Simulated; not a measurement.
# Ag3Tb3Ge3, PBE: a self-consistent calculation at fixed positions

Program: an electronic-structure code (development build), plane waves with its own PAW datasets. The cell matches entry 1509371 of the Crystallography Open Database, at 0.991 times its volume per atom.

## Input

Lengths are in Å, energies in eV and positions fractional. Keys for the starting density, mixing and convergence are left out.

```yaml
crystal:
  lattice:
    - [7.101056, 0.0, 0.0]
    - [-3.550528, 6.149695, 0.0]
    - [0.0, 0.0, 4.10992]
  atoms:
    - { symbol: Ag, position: [0.0, 0.0, 0.0] }
    - { symbol: Tb, position: [0.5867, 0.0, 0.0] }
    - { symbol: Tb, position: [0.4133, 0.4133, 0.0] }
    - { symbol: Tb, position: [0.0, 0.5867, 0.0] }
    - { symbol: Ge, position: [0.2467, 0.0, 0.5] }
    - { symbol: Ge, position: [0.7533, 0.7533, 0.5] }
    - { symbol: Ge, position: [0.0, 0.2467, 0.5] }
    - { symbol: Ag, position: [0.3333, 0.6667, 0.5] }
    - { symbol: Ag, position: [0.6667, 0.3333, 0.5] }
kpoints:
  mp_grid: { grid: [3, 3, 5], shift: [0.0, 0.0, 0.0] }
magnetization:
  spin_polarized: false
scf:
  occupations: { method: fermi_dirac }
  lower_state_search: "off"
hamiltonian:
  pseudopotentials: { kind: paw }
  xc: pbe
basis:
  ecutwfc: 420
```

## Result

- Free energy: -65476.0936 eV per cell, -7275.1215 eV per atom (its zero depends on the PAW datasets)
- Energy extrapolated to zero smearing: -65474.8506 eV per cell
- Valence electrons: 156
- k-points at the start of the run: 12
- Spin: not polarised

Electrons near each atom are the smooth valence density's integral over a sphere (radii in Å: Ag 1.40, Tb 1.40, Ge 1.40). The spheres may overlap, only waves up to 11 Å⁻¹ are summed, and the values aren't ionic charges.

| Atom | Electrons |
|---|---|
| Ag 1 | 18.32 |
| Tb 2 | 16.96 |
| Tb 3 | 16.96 |
| Tb 4 | 16.96 |
| Ge 5 | 12.97 |
| Ge 6 | 12.96 |
| Ge 7 | 12.97 |
| Ag 8 | 18.33 |
| Ag 9 | 18.33 |

Long-wave Fourier components of the smooth valence density, as its integral over the cell times exp(-iG·r), in electrons:

| h k l | d, Å | Re | Im |
|---|---|---|---|
| 0 1 0 | 6.150 | 1.41 | 0.00 |
| 1 0 0 | 6.150 | 1.41 | 0.00 |
| 1 -1 0 | 6.150 | 1.39 | 0.00 |
| 0 0 1 | 4.110 | -6.26 | 0.00 |
| 1 1 0 | 3.550 | 15.7 | 4.43 |
| 1 -2 0 | 3.550 | 15.7 | 4.43 |
| 2 -1 0 | 3.550 | 15.7 | -4.43 |
| 1 0 1 | 3.417 | 7.63 | 0.00 |
| 1 0 -1 | 3.417 | 7.63 | 0.00 |
| 0 1 1 | 3.417 | 7.63 | 0.00 |
| 0 1 -1 | 3.417 | 7.63 | 0.00 |
| 1 -1 1 | 3.417 | 7.64 | 0.00 |
| 1 -1 -1 | 3.417 | 7.64 | 0.00 |
| 0 2 0 | 3.075 | 12.9 | 0.00 |

This state isn't known to be the ground state.
